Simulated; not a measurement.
# C3SiH6, BLYP: a self-consistent calculation at fixed positions

Program: an electronic-structure code (development build), plane waves with its own PAW datasets. The system is an isolated atom, molecule or cluster in a periodic box.

## Input

Lengths are in Å, energies in eV and positions fractional. Keys for the starting density, mixing and convergence are left out.

```yaml
crystal:
  lattice:
    - [12.922493, 0.0, 0.0]
    - [0.0, 10.336389, 0.0]
    - [0.0, 0.0, 12.090455]
  atoms:
    - { symbol: C, position: [0.375089777, 0.582762656, 0.402042656] }
    - { symbol: Si, position: [0.464765814, 0.551719023, 0.499141232] }
    - { symbol: C, position: [0.548934041, 0.517943095, 0.593879041] }
    - { symbol: C, position: [0.652683251, 0.460161876, 0.561453347] }
    - { symbol: H, position: [0.387807333, 0.557572786, 0.323192458] }
    - { symbol: H, position: [0.302383123, 0.621962406, 0.427207103] }
    - { symbol: H, position: [0.534963809, 0.539518833, 0.676807542] }
    - { symbol: H, position: [0.695090339, 0.530404838, 0.510144865] }
    - { symbol: H, position: [0.639829479, 0.378037594, 0.509771115] }
    - { symbol: H, position: [0.697616877, 0.437917296, 0.630441046] }
kpoints:
  mp_grid: { grid: [1, 1, 1], shift: [0.0, 0.0, 0.0] }
magnetization:
  spin_polarized: false
scf:
  occupations: { method: fermi_dirac }
  lower_state_search: "off"
hamiltonian:
  pseudopotentials: { kind: paw }
  xc: blyp
basis:
  ecutwfc: 420
```

## Result

- Free energy: -1486.3878 eV per cell, -148.6388 eV per atom (its zero depends on the PAW datasets)
- Energy extrapolated to zero smearing: -1486.3815 eV per cell
- Valence electrons: 22
- k-points at the start of the run: 1
- Spin: not polarised

Electrons near each atom are the smooth valence density's integral over a sphere (radii in Å: C 1.06, Si 1.40, H 0.66). The spheres may overlap, only waves up to 11 Å⁻¹ are summed, and the values aren't ionic charges.

| Atom | Electrons |
|---|---|
| C 1 | 4.44 |
| Si 2 | 4.27 |
| C 3 | 4.49 |
| C 4 | 4.68 |
| H 5 | 0.96 |
| H 6 | 0.87 |
| H 7 | 0.91 |
| H 8 | 0.88 |
| H 9 | 0.92 |
| H 10 | 0.94 |

Long-wave Fourier components of the smooth valence density, as its integral over the cell times exp(-iG·r), in electrons:

| h k l | d, Å | Re | Im |
|---|---|---|---|
| 1 0 0 | 12.922 | -15.6 | 1.99 |
| 0 0 1 | 12.091 | -18.0 | 1.73 |
| 0 1 0 | 10.336 | -19.2 | 2.91 |
| 1 0 1 | 8.829 | 7.31 | -3.69 |
| 1 0 -1 | 8.829 | 18.0 | -0.49 |
| 1 1 0 | 8.072 | 17.2 | -4.71 |
| 1 -1 0 | 8.072 | 10.1 | 0.21 |
| 0 1 1 | 7.857 | 17.6 | -4.15 |
| 0 1 -1 | 7.857 | 13.7 | -0.15 |
| 1 1 1 | 6.713 | -10.4 | 5.00 |
| 1 1 -1 | 6.713 | -17.6 | 3.15 |
| 1 -1 1 | 6.713 | -2.48 | 3.00 |
| 1 -1 -1 | 6.713 | -13.8 | -2.16 |
| 2 0 0 | 6.461 | 3.06 | -1.44 |

This state isn't known to be the ground state.
